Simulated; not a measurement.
# Zn4Al8O16, a composed functional: a self-consistent calculation at fixed positions

Program: an electronic-structure code (development build), plane waves with its own PAW datasets. The cell is a slab in vacuum. It was generated, and needn't be a real material.

## Input

Lengths are in Å, energies in eV and positions fractional. Keys for the starting density, mixing and convergence are left out.

```yaml
crystal:
  lattice:
    - [5.751373, 0.0, 0.0]
    - [2.768261, 4.993243, 0.0]
    - [0.0, 0.0, 16.333989]
  atoms:
    - { symbol: Zn, position: [0.193998, 0.192353, 0.048905] }
    - { symbol: Zn, position: [0.535351, 0.536277, 0.327638] }
    - { symbol: Zn, position: [0.189386, 0.203753, 0.260889] }
    - { symbol: Zn, position: [0.535899, 0.549379, 0.534094] }
    - { symbol: Al, position: [0.698937, 0.698815, 0.157852] }
    - { symbol: Al, position: [0.027052, 0.048966, 0.432041] }
    - { symbol: Al, position: [0.51221, 0.527739, 0.01967] }
    - { symbol: Al, position: [0.865609, 0.863173, 0.29048] }
    - { symbol: Al, position: [0.695201, 0.201135, 0.153681] }
    - { symbol: Al, position: [0.037823, 0.5443, 0.429614] }
    - { symbol: Al, position: [0.203056, 0.701777, 0.154325] }
    - { symbol: Al, position: [0.529236, 0.044752, 0.431372] }
    - { symbol: O, position: [0.387272, 0.368398, 0.093347] }
    - { symbol: O, position: [0.732392, 0.720552, 0.36723] }
    - { symbol: O, position: [0.856603, 0.855092, 0.09826] }
    - { symbol: O, position: [0.207036, 0.204397, 0.370572] }
    - { symbol: O, position: [0.379958, 0.822843, 0.090259] }
    - { symbol: O, position: [0.7182, 0.169631, 0.366733] }
    - { symbol: O, position: [0.558169, 0.016453, 0.218178] }
    - { symbol: O, position: [0.923825, 0.352411, 0.494038] }
    - { symbol: O, position: [0.532576, 0.531812, 0.214671] }
    - { symbol: O, position: [0.870187, 0.887992, 0.488283] }
    - { symbol: O, position: [0.021896, 0.007637, 0.21949] }
    - { symbol: O, position: [0.349523, 0.364854, 0.497733] }
    - { symbol: O, position: [0.818156, 0.377306, 0.09086] }
    - { symbol: O, position: [0.162411, 0.728654, 0.362163] }
    - { symbol: O, position: [0.009323, 0.570045, 0.22091] }
    - { symbol: O, position: [0.35264, 0.915137, 0.495364] }
kpoints:
  mp_grid: { grid: [4, 4, 1], shift: [0.0, 0.0, 0.0] }
magnetization:
  spin_polarized: false
scf:
  occupations: { method: fermi_dirac }
  lower_state_search: "off"
hamiltonian:
  pseudopotentials: { kind: paw }
  xc: { exchange: rpw86, correlation: lyp }
basis:
  ecutwfc: 420
```

## Result

- Free energy: -26995.5686 eV per cell, -964.1274 eV per atom (its zero depends on the PAW datasets)
- Energy extrapolated to zero smearing: -26995.4050 eV per cell
- Valence electrons: 168
- k-points at the start of the run: 10
- Spin: not polarised

Electrons near each atom are the smooth valence density's integral over a sphere (radii in Å: Zn 1.40, Al 1.40, O 0.95). The spheres may overlap, only waves up to 11 Å⁻¹ are summed, and the values aren't ionic charges.

| Atom | Electrons |
|---|---|
| Zn 1 | 11.38 |
| Zn 2 | 12.06 |
| Zn 3 | 12.27 |
| Zn 4 | 11.43 |
| Al 5 | 4.08 |
| Al 6 | 4.00 |
| Al 7 | 2.86 |
| Al 8 | 4.04 |
| Al 9 | 4.05 |
| Al 10 | 3.91 |
| Al 11 | 3.90 |
| Al 12 | 3.83 |
| O 13 | 5.90 |
| O 14 | 5.92 |
| O 15 | 5.84 |
| O 16 | 5.94 |
| O 17 | 5.90 |
| O 18 | 5.90 |
| O 19 | 5.90 |
| O 20 | 5.72 |
| O 21 | 5.93 |
| O 22 | 5.78 |
| O 23 | 5.91 |
| O 24 | 5.68 |
| O 25 | 5.88 |
| O 26 | 5.89 |
| O 27 | 5.93 |
| O 28 | 5.72 |

Long-wave Fourier components of the smooth valence density, as its integral over the cell times exp(-iG·r), in electrons:

| h k l | d, Å | Re | Im |
|---|---|---|---|
| 0 0 1 | 16.334 | -22.8 | -92.0 |
| 0 0 2 | 8.167 | 12.5 | -6.50 |
| 0 0 3 | 5.445 | -14.0 | -15.1 |
| 1 0 0 | 5.030 | -9.17 | -9.45 |
| 0 1 0 | 4.993 | -9.15 | -8.70 |
| 1 1 0 | 4.937 | 2.42 | -14.7 |
| 1 0 1 | 4.807 | 3.17 | -7.48 |
| 1 0 -1 | 4.807 | 12.4 | -6.23 |
| 0 1 1 | 4.775 | 4.00 | -7.60 |
| 0 1 -1 | 4.775 | 13.5 | -7.67 |
| 1 1 1 | 4.726 | -14.4 | 2.10 |
| 1 1 -1 | 4.726 | -5.99 | -3.27 |
| 1 0 2 | 4.283 | -7.70 | -0.50 |
| 1 0 -2 | 4.283 | -2.49 | -4.33 |

This state isn't known to be the ground state.
